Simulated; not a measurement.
# K4AuCl2, PBE: a self-consistent calculation at fixed positions

Program: an electronic-structure code (development build), plane waves with its own PAW datasets. The cell is a known structure type with other elements put in, at an estimated volume. It was generated, and needn't be a real material.

## Input

Lengths are in Å, energies in eV and positions fractional. Keys for the starting density, mixing and convergence are left out.

```yaml
crystal:
  lattice:
    - [0.0, 5.123722, 0.0]
    - [5.123722, 0.0, 0.0]
    - [2.561861, 2.561861, -8.229326]
  atoms:
    - { symbol: K, position: [0.5, 0.0, 0.0] }
    - { symbol: K, position: [0.0, 0.5, 0.0] }
    - { symbol: K, position: [0.1553, 0.1553, 0.6894] }
    - { symbol: K, position: [0.8447, 0.8447, 0.3106] }
    - { symbol: Au, position: [0.0, 0.0, 0.0] }
    - { symbol: Cl, position: [0.3539, 0.3539, 0.2922] }
    - { symbol: Cl, position: [0.6461, 0.6461, 0.7078] }
kpoints:
  mp_grid: { grid: [4, 4, 3], shift: [0.5, 0.5, 0.0] }
magnetization:
  spin_polarized: false
scf:
  occupations: { method: gaussian, width: 0.0722 }
  lower_state_search: "off"
hamiltonian:
  pseudopotentials: { kind: paw }
  xc: pbe
basis:
  ecutwfc: 420
```

## Result

- Free energy: -21461.9442 eV per cell, -3065.9920 eV per atom (its zero depends on the PAW datasets)
- Energy extrapolated to zero smearing: -21461.9340 eV per cell
- Valence electrons: 69
- k-points at the start of the run: 16
- Spin: not polarised

Electrons near each atom are the smooth valence density's integral over a sphere (radii in Å: K 1.40, Au 1.40, Cl 1.28). The spheres may overlap, only waves up to 11 Å⁻¹ are summed, and the values aren't ionic charges.

| Atom | Electrons |
|---|---|
| K 1 | 8.13 |
| K 2 | 8.13 |
| K 3 | 7.96 |
| K 4 | 7.96 |
| Au 5 | 18.26 |
| Cl 6 | 6.17 |
| Cl 7 | 6.17 |

Long-wave Fourier components of the smooth valence density, as its integral over the cell times exp(-iG·r), in electrons:

| h k l | d, Å | Re | Im |
|---|---|---|---|
| 0 0 1 | 8.229 | 24.6 | 0.00 |
| 0 1 0 | 4.892 | 16.8 | 0.00 |
| 0 1 1 | 4.892 | 16.8 | 0.00 |
| 1 0 0 | 4.892 | 16.8 | 0.00 |
| 1 0 1 | 4.892 | 16.8 | 0.00 |
| 0 0 2 | 4.115 | 9.70 | 0.00 |
| 0 1 2 | 3.745 | 10.9 | 0.00 |
| 0 1 -1 | 3.745 | 10.9 | 0.00 |
| 1 0 2 | 3.745 | 10.9 | 0.00 |
| 1 0 -1 | 3.745 | 10.9 | 0.00 |
| 1 1 1 | 3.623 | 22.6 | 0.00 |
| 1 -1 0 | 3.623 | 22.6 | 0.00 |
| 1 1 0 | 3.316 | -4.34 | 0.00 |
| 1 1 2 | 3.316 | -4.34 | 0.00 |

This state isn't known to be the ground state.
